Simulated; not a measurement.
# Cu2S2, PBE +U: a self-consistent calculation at fixed positions

Program: an electronic-structure code (development build), plane waves with its own PAW datasets. The cell is a known structure type with other elements put in, at an estimated volume. It was generated, and needn't be a real material.

## Input

Lengths are in Å, energies in eV and positions fractional. Keys for the starting density, mixing and convergence are left out.

```yaml
crystal:
  lattice:
    - [2.52225661, 2.52225661, 0.0]
    - [-2.52225661, 2.52225661, 0.0]
    - [0.0, 0.0, 5.04451323]
  atoms:
    - { symbol: Cu, position: [0.0, 0.0, 0.0], spin: 1.0 }
    - { symbol: Cu, position: [0.5, 0.5, 0.5], spin: 1.0 }
    - { symbol: S, position: [0.0, 0.0, 0.5] }
    - { symbol: S, position: [0.5, 0.5, 0.0] }
kpoints:
  mp_grid: { grid: [5, 5, 4], shift: [0.0, 0.0, 0.0] }
magnetization:
  spin_polarized: true
scf:
  occupations: { method: fermi_dirac, width: 0.0224 }
hamiltonian:
  pseudopotentials: { kind: paw }
  xc: pbe
  hubbard:
    projectors: all-electron-ortho-atomic
    sites: [{ species: Cu, l: d, u_eff: 1.71 }]
basis:
  ecutwfc: 420
```

## Result

- Free energy: -15054.0822 eV per cell, -3763.5206 eV per atom (its zero depends on the PAW datasets)
- Energy extrapolated to zero smearing: -15054.0807 eV per cell
- Valence electrons: 50
- k-points at the start of the run: 18
- Spin: collinear, with every site's spin moment under 0.01 μB

Electrons near each atom are the smooth valence density's integral over a sphere (radii in Å: Cu 1.40, S 1.32). The spheres may overlap, only waves up to 11 Å⁻¹ are summed, and the values aren't ionic charges.

| Atom | Electrons |
|---|---|
| Cu 1 | 18.39 |
| Cu 2 | 18.39 |
| S 3 | 5.26 |
| S 4 | 5.26 |

Long-wave Fourier components of the smooth valence density, as its integral over the cell times exp(-iG·r), in electrons:

| h k l | d, Å | Re | Im |
|---|---|---|---|
| 0 1 1 | 2.913 | 23.8 | 0.00 |
| 0 1 -1 | 2.913 | 23.8 | 0.00 |
| 1 0 1 | 2.913 | 23.8 | 0.00 |
| 1 0 -1 | 2.913 | 23.8 | 0.00 |
| 0 0 2 | 2.522 | 30.2 | 0.00 |
| 1 1 0 | 2.522 | 30.1 | 0.00 |
| 1 -1 0 | 2.522 | 30.1 | 0.00 |
| 1 1 2 | 1.784 | 21.5 | 0.00 |
| 1 1 -2 | 1.784 | 21.5 | 0.00 |
| 1 -1 2 | 1.784 | 21.5 | 0.00 |
| 1 -1 -2 | 1.784 | 21.5 | 0.00 |
| 0 2 0 | 1.784 | 21.5 | 0.00 |
| 2 0 0 | 1.784 | 21.5 | 0.00 |
| 0 1 3 | 1.521 | 17.6 | 0.00 |

This state isn't known to be the ground state.
